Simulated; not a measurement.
# Sc2Si2Pd2, PBE: a self-consistent calculation at fixed positions

Program: an electronic-structure code (development build), plane waves with its own PAW datasets. The cell is a known structure type with other elements put in, at an estimated volume. It was generated, and needn't be a real material.

## Input

Lengths are in Å, energies in eV and positions fractional. Keys for the starting density, mixing and convergence are left out.

```yaml
crystal:
  lattice:
    - [2.100142, 3.637551, 0.0]
    - [-2.100142, 3.637551, 0.0]
    - [0.0, 0.0, 6.674318]
  atoms:
    - { symbol: Sc, position: [0.0, 0.0, 0.0012] }
    - { symbol: Sc, position: [0.0, 0.0, 0.5012] }
    - { symbol: Si, position: [0.3333, 0.3334, 0.298] }
    - { symbol: Si, position: [0.6666, 0.6667, 0.798] }
    - { symbol: Pd, position: [0.3333, 0.3334, 0.7] }
    - { symbol: Pd, position: [0.6666, 0.6667, 0.2] }
kpoints:
  mp_grid: { grid: [5, 5, 3], shift: [0.0, 0.0, 0.5] }
magnetization:
  spin_polarized: false
scf:
  occupations: { method: fermi_dirac }
  lower_state_search: "off"
hamiltonian:
  pseudopotentials: { kind: paw }
  xc: pbe
basis:
  ecutwfc: 420
```

## Result

- Free energy: -19494.3389 eV per cell, -3249.0565 eV per atom (its zero depends on the PAW datasets)
- Energy extrapolated to zero smearing: -19494.2616 eV per cell
- Valence electrons: 66
- k-points at the start of the run: 24
- Spin: not polarised

Electrons near each atom are the smooth valence density's integral over a sphere (radii in Å: Sc 1.40, Si 1.40, Pd 1.40). The spheres may overlap, only waves up to 11 Å⁻¹ are summed, and the values aren't ionic charges.

| Atom | Electrons |
|---|---|
| Sc 1 | 9.61 |
| Sc 2 | 9.61 |
| Si 3 | 3.51 |
| Si 4 | 3.51 |
| Pd 5 | 17.53 |
| Pd 6 | 17.53 |

Long-wave Fourier components of the smooth valence density, as the integral over the cell of the density times exp(-iG·r), in electrons:

| h k l | d, Å | Re | Im |
|---|---|---|---|
| 0 1 0 | 3.638 | -0.36 | 0.00 |
| 1 0 0 | 3.638 | -0.36 | 0.00 |
| 1 1 0 | 3.638 | -0.35 | 0.00 |
| 0 0 2 | 3.337 | -8.91 | -13.4 |
| 0 1 1 | 3.194 | 18.0 | 7.21 |
| 0 1 -1 | 3.194 | -18.0 | 7.22 |
| 1 0 1 | 3.194 | 18.0 | 7.22 |
| 1 0 -1 | 3.194 | -18.0 | 7.21 |
| 1 1 1 | 3.194 | -18.0 | -7.22 |
| 1 1 -1 | 3.194 | 18.0 | -7.22 |
| 0 1 2 | 2.459 | 18.6 | 5.20 |
| 0 1 -2 | 2.459 | 18.6 | -5.21 |
| 1 0 2 | 2.459 | 18.6 | 5.21 |
| 1 0 -2 | 2.459 | 18.6 | -5.20 |

This state isn't known to be the ground state.
